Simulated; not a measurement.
# YS, PBEsol: a self-consistent calculation at fixed positions

Program: an electronic-structure code (development build), plane waves with its own PAW datasets. The cell is a crystal's, with a point defect. It was generated, and needn't be a real material.

## Input

Lengths are in Å, energies in eV and positions fractional. Keys for the starting density, mixing and convergence are left out.

```yaml
crystal:
  lattice:
    - [-0.003301, 2.789928, 2.800034]
    - [2.787503, 0.00474, 2.791992]
    - [2.795534, 2.789917, -0.00329]
  atoms:
    - { symbol: "Y", position: [0.514834, 0.517104, 0.512743] }
    - { symbol: S, position: [0.982134, 0.968912, 0.989719] }
kpoints:
  mp_grid: { grid: [6, 6, 6], shift: [0.5, 0.0, 0.5] }
magnetization:
  spin_polarized: false
scf:
  occupations: { method: fermi_dirac, width: 0.0163 }
  lower_state_search: "off"
hamiltonian:
  pseudopotentials: { kind: paw }
  xc: pbesol
basis:
  ecutwfc: 420
```

## Result

- Free energy: -4683.8575 eV per cell, -2341.9287 eV per atom (its zero depends on the PAW datasets)
- Energy extrapolated to zero smearing: -4683.8568 eV per cell
- Valence electrons: 17
- k-points at the start of the run: 108
- Spin: not polarised

Electrons near each atom are the smooth valence density's integral over a sphere (radii in Å: Y 1.40, S 1.32). The spheres may overlap, only waves up to 11 Å⁻¹ are summed, and the values aren't ionic charges.

| Atom | Electrons |
|---|---|
| Y 1 | 9.00 |
| S 2 | 5.49 |

Long-wave Fourier components of the smooth valence density, as its integral over the cell times exp(-iG·r), in electrons:

| h k l | d, Å | Re | Im |
|---|---|---|---|
| 1 0 0 | 3.229 | -2.70 | 0.89 |
| 0 0 1 | 3.229 | -2.69 | 0.66 |
| 1 1 1 | 3.224 | -2.71 | 2.72 |
| 0 1 0 | 3.217 | -2.72 | 1.21 |
| 1 1 0 | 2.798 | 6.93 | -0.27 |
| 0 1 1 | 2.793 | 6.96 | -0.31 |
| 1 0 1 | 2.788 | 6.98 | -0.43 |
| 1 0 -1 | 1.981 | 3.52 | 0.00 |
| 2 1 1 | 1.976 | 3.25 | -0.63 |
| 1 1 2 | 1.975 | 3.27 | -0.63 |
| 0 1 -1 | 1.973 | 3.48 | 0.03 |
| 1 2 1 | 1.973 | 3.17 | -0.61 |
| 1 -1 0 | 1.971 | 3.48 | -0.03 |
| 2 1 0 | 1.689 | -1.63 | 0.61 |

This state isn't known to be the ground state.
